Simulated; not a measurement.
# P4Rb4Pd2, a composed functional: a self-consistent calculation at fixed positions

Program: an electronic-structure code (development build), plane waves with its own PAW datasets. The cell is a known structure type with other elements put in, at an estimated volume. It was generated, and needn't be a real material.

## Input

Lengths are in Å, energies in eV and positions fractional. Keys for the starting density, mixing and convergence are left out.

```yaml
crystal:
  lattice:
    - [6.63975136, 0.0, 0.0]
    - [3.31987568, -7.26036651, 0.0]
    - [0.0, 0.0, -6.16436387]
  atoms:
    - { symbol: P, position: [0.2822, 0.7764, 0.75] }
    - { symbol: P, position: [0.7178, 0.2236, 0.25] }
    - { symbol: P, position: [0.0586, 0.2236, 0.25] }
    - { symbol: P, position: [0.9414, 0.7764, 0.75] }
    - { symbol: Rb, position: [0.4194, 0.1612, 0.75] }
    - { symbol: Rb, position: [0.5806, 0.8388, 0.25] }
    - { symbol: Pd, position: [0.0, 0.0, 0.0] }
    - { symbol: Pd, position: [0.0, 0.0, 0.5] }
    - { symbol: Rb, position: [0.7118, 0.5764, 0.75] }
    - { symbol: Rb, position: [0.2882, 0.4236, 0.25] }
kpoints:
  mp_grid: { grid: [3, 3, 3], shift: [0.0, 0.0, 0.0] }
magnetization:
  spin_polarized: false
scf:
  occupations: { method: fermi_dirac, width: 0.0417 }
  lower_state_search: "off"
hamiltonian:
  pseudopotentials: { kind: paw }
  xc: { exchange: r2scan, correlation: pbe }
basis:
  ecutwfc: 500
```

## Result

- Free energy: -30119.4902 eV per cell, -3011.9490 eV per atom (its zero depends on the PAW datasets)
- Energy extrapolated to zero smearing: -30119.4901 eV per cell
- Valence electrons: 92
- k-points at the start of the run: 8
- Spin: not polarised

Electrons near each atom are the smooth valence density's integral over a sphere (radii in Å: P 1.39, Rb 1.40, Pd 1.40). The spheres may overlap, only waves up to 11 Å⁻¹ are summed, and the values aren't ionic charges.

| Atom | Electrons |
|---|---|
| P 1 | 4.62 |
| P 2 | 4.62 |
| P 3 | 4.62 |
| P 4 | 4.62 |
| Rb 5 | 7.47 |
| Rb 6 | 7.47 |
| Pd 7 | 17.30 |
| Pd 8 | 17.30 |
| Rb 9 | 7.64 |
| Rb 10 | 7.64 |

Long-wave Fourier components of the smooth valence density, as its integral over the cell times exp(-iG·r), in electrons:

| h k l | d, Å | Re | Im |
|---|---|---|---|
| 0 1 0 | 7.260 | 30.8 | 0.00 |
| 1 0 0 | 6.038 | 22.3 | 0.00 |
| 1 1 0 | 6.038 | 22.3 | 0.00 |
| 0 1 1 | 4.699 | -8.61 | 0.00 |
| 0 1 -1 | 4.699 | 8.61 | 0.00 |
| 1 0 1 | 4.314 | -2.02 | 0.00 |
| 1 0 -1 | 4.314 | 2.02 | 0.00 |
| 1 1 1 | 4.314 | 2.02 | 0.00 |
| 1 1 -1 | 4.314 | -2.02 | 0.00 |
| 1 2 0 | 3.911 | 31.4 | 0.00 |
| 1 -1 0 | 3.911 | 31.4 | 0.00 |
| 0 2 0 | 3.630 | 18.4 | 0.00 |
| 2 1 0 | 3.320 | 38.3 | 0.00 |
| 1 -1 1 | 3.303 | 19.7 | 0.00 |

This state isn't known to be the ground state.
